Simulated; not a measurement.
# F6CdTi, a composed functional: a self-consistent calculation at fixed positions

Program: an electronic-structure code (development build), plane waves with its own PAW datasets. The cell is strained, with displaced atoms. It was generated, and needn't be a real material.

## Input

Lengths are in Å, energies in eV and positions fractional. Keys for the starting density, mixing and convergence are left out.

```yaml
crystal:
  lattice:
    - [5.513279, -0.10589, 0.077893]
    - [-2.848343, 4.936829, -0.12775]
    - [-2.71847, 1.590417, 4.733813]
  atoms:
    - { symbol: F, position: [0.373919, 0.963548, 0.192004] }
    - { symbol: F, position: [0.039994, 0.220336, 0.205293] }
    - { symbol: F, position: [0.785502, 0.625522, 0.217382] }
    - { symbol: F, position: [0.603069, 0.026986, 0.788557] }
    - { symbol: F, position: [0.952912, 0.792073, 0.791824] }
    - { symbol: F, position: [0.195577, 0.383536, 0.779197] }
    - { symbol: Cd, position: [0.009552, 0.006203, 0.011154] }
    - { symbol: Ti, position: [0.502504, 0.512256, 0.498106] }
kpoints:
  mp_grid: { grid: [4, 4, 4], shift: [0.5, 0.0, 0.5] }
magnetization:
  spin_polarized: false
scf:
  occupations: { method: fermi_dirac }
  lower_state_search: "off"
hamiltonian:
  pseudopotentials: { kind: paw }
  xc: { exchange: { rpw86: 0.86, pbe: 0.14 }, correlation: lyp }
basis:
  ecutwfc: 420
```

## Result

- Free energy: -15698.3031 eV per cell, -1962.2879 eV per atom (its zero depends on the PAW datasets)
- Energy extrapolated to zero smearing: -15698.1986 eV per cell
- Valence electrons: 74
- k-points at the start of the run: 32
- Spin: not polarised

Electrons near each atom are the smooth valence density's integral over a sphere (radii in Å: F 0.96, Cd 1.40, Ti 1.40). The spheres may overlap, only waves up to 11 Å⁻¹ are summed, and the values aren't ionic charges.

| Atom | Electrons |
|---|---|
| F 1 | 6.68 |
| F 2 | 6.67 |
| F 3 | 6.65 |
| F 4 | 6.61 |
| F 5 | 6.65 |
| F 6 | 6.65 |
| Cd 7 | 19.88 |
| Ti 8 | 9.90 |

Long-wave Fourier components of the smooth valence density, as the integral over the cell of the density times exp(-iG·r), in electrons:

| h k l | d, Å | Re | Im |
|---|---|---|---|
| 0 0 1 | 4.799 | 17.2 | -0.95 |
| 0 1 0 | 4.672 | 13.6 | 0.57 |
| 1 -1 -1 | 4.559 | 13.2 | 0.79 |
| 1 0 0 | 4.495 | 13.6 | -1.03 |
| 1 -1 0 | 4.118 | 24.8 | 0.62 |
| 0 1 1 | 3.972 | 25.2 | -1.46 |
| 1 0 -1 | 3.938 | 23.9 | -0.47 |
| 0 1 -1 | 2.948 | 23.2 | -0.41 |
| 1 0 1 | 2.871 | 21.2 | -2.18 |
| 1 -2 -1 | 2.848 | 5.64 | 0.61 |
| 1 -1 -2 | 2.839 | 19.9 | 0.49 |
| 1 1 0 | 2.756 | 3.38 | -2.78 |
| 2 -1 -1 | 2.754 | 5.63 | -0.75 |
| 1 -1 1 | 2.526 | 0.23 | -2.35 |

This state isn't known to be the ground state.
